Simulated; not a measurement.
# Ge6Sn2, a composed functional: a self-consistent calculation at fixed positions

Program: an electronic-structure code (development build), plane waves with its own PAW datasets. The cell is a known structure type with other elements put in, at an estimated volume, with no exact symmetry. It was generated, and needn't be a real material.

## Input

Lengths are in Å, energies in eV and positions fractional. Keys for the starting density, mixing and convergence are left out.

```yaml
crystal:
  lattice:
    - [5.89239533, 0.00493526, -0.004557]
    - [0.00388311, 4.67480207, 0.02664823]
    - [-0.00393388, 0.02923929, 5.07954234]
  atoms:
    - { symbol: Ge, position: [0.00131, 0.519469, 0.668141] }
    - { symbol: Ge, position: [0.465088, 0.974204, 0.318261] }
    - { symbol: Sn, position: [0.999153, 0.018028, 0.314154] }
    - { symbol: Sn, position: [0.475607, 0.490792, 0.665707] }
    - { symbol: Ge, position: [0.254771, 0.013125, 0.842104] }
    - { symbol: Ge, position: [0.765924, 0.993708, 0.858694] }
    - { symbol: Ge, position: [0.753377, 0.481739, 0.151796] }
    - { symbol: Ge, position: [0.245515, 0.497898, 0.155674] }
kpoints:
  mp_grid: { grid: [3, 4, 4], shift: [0.5, 0.0, 0.5] }
magnetization:
  spin_polarized: false
scf:
  occupations: { method: fermi_dirac, width: 0.0151 }
  lower_state_search: "off"
hamiltonian:
  pseudopotentials: { kind: paw }
  xc:
    exchange: { pbe: { weight: 1.0, kappa: 1.113, mu: 0.1131 } }
    correlation: { pbe: { weight: 1.0, beta: 0.0764 } }
basis:
  ecutwfc: 420
```

## Result

- Free energy: -37300.3717 eV per cell, -4662.5465 eV per atom (its zero depends on the PAW datasets)
- Energy extrapolated to zero smearing: -37300.3702 eV per cell
- Valence electrons: 112
- k-points at the start of the run: 24
- Spin: not polarised

Electrons near each atom are the smooth valence density's integral over a sphere (radii in Å: Ge 1.40, Sn 1.40). The spheres may overlap, only waves up to 11 Å⁻¹ are summed, and the values aren't ionic charges.

| Atom | Electrons |
|---|---|
| Ge 1 | 12.86 |
| Ge 2 | 12.91 |
| Sn 3 | 12.43 |
| Sn 4 | 12.36 |
| Ge 5 | 12.96 |
| Ge 6 | 12.88 |
| Ge 7 | 12.88 |
| Ge 8 | 12.95 |

Long-wave Fourier components of the smooth valence density, as its integral over the cell times exp(-iG·r), in electrons:

| h k l | d, Å | Re | Im |
|---|---|---|---|
| 1 0 0 | 5.892 | 1.92 | -4.61 |
| 0 0 1 | 5.079 | 6.79 | -1.49 |
| 0 1 0 | 4.675 | -0.08 | -0.53 |
| 1 0 -1 | 3.850 | 1.12 | 0.88 |
| 1 0 1 | 3.844 | 0.73 | 4.86 |
| 1 1 0 | 3.665 | -1.83 | -1.54 |
| 1 -1 0 | 3.659 | -2.01 | 0.20 |
| 0 1 1 | 3.459 | 1.53 | -2.31 |
| 0 1 -1 | 3.420 | 3.02 | -0.98 |
| 1 1 1 | 2.983 | -4.56 | -0.59 |
| 1 -1 -1 | 2.983 | 0.23 | -2.00 |
| 1 1 -1 | 2.961 | 7.18 | 2.62 |
| 1 -1 1 | 2.955 | 3.28 | 3.21 |
| 2 0 0 | 2.946 | -4.12 | 8.72 |

This state isn't known to be the ground state.
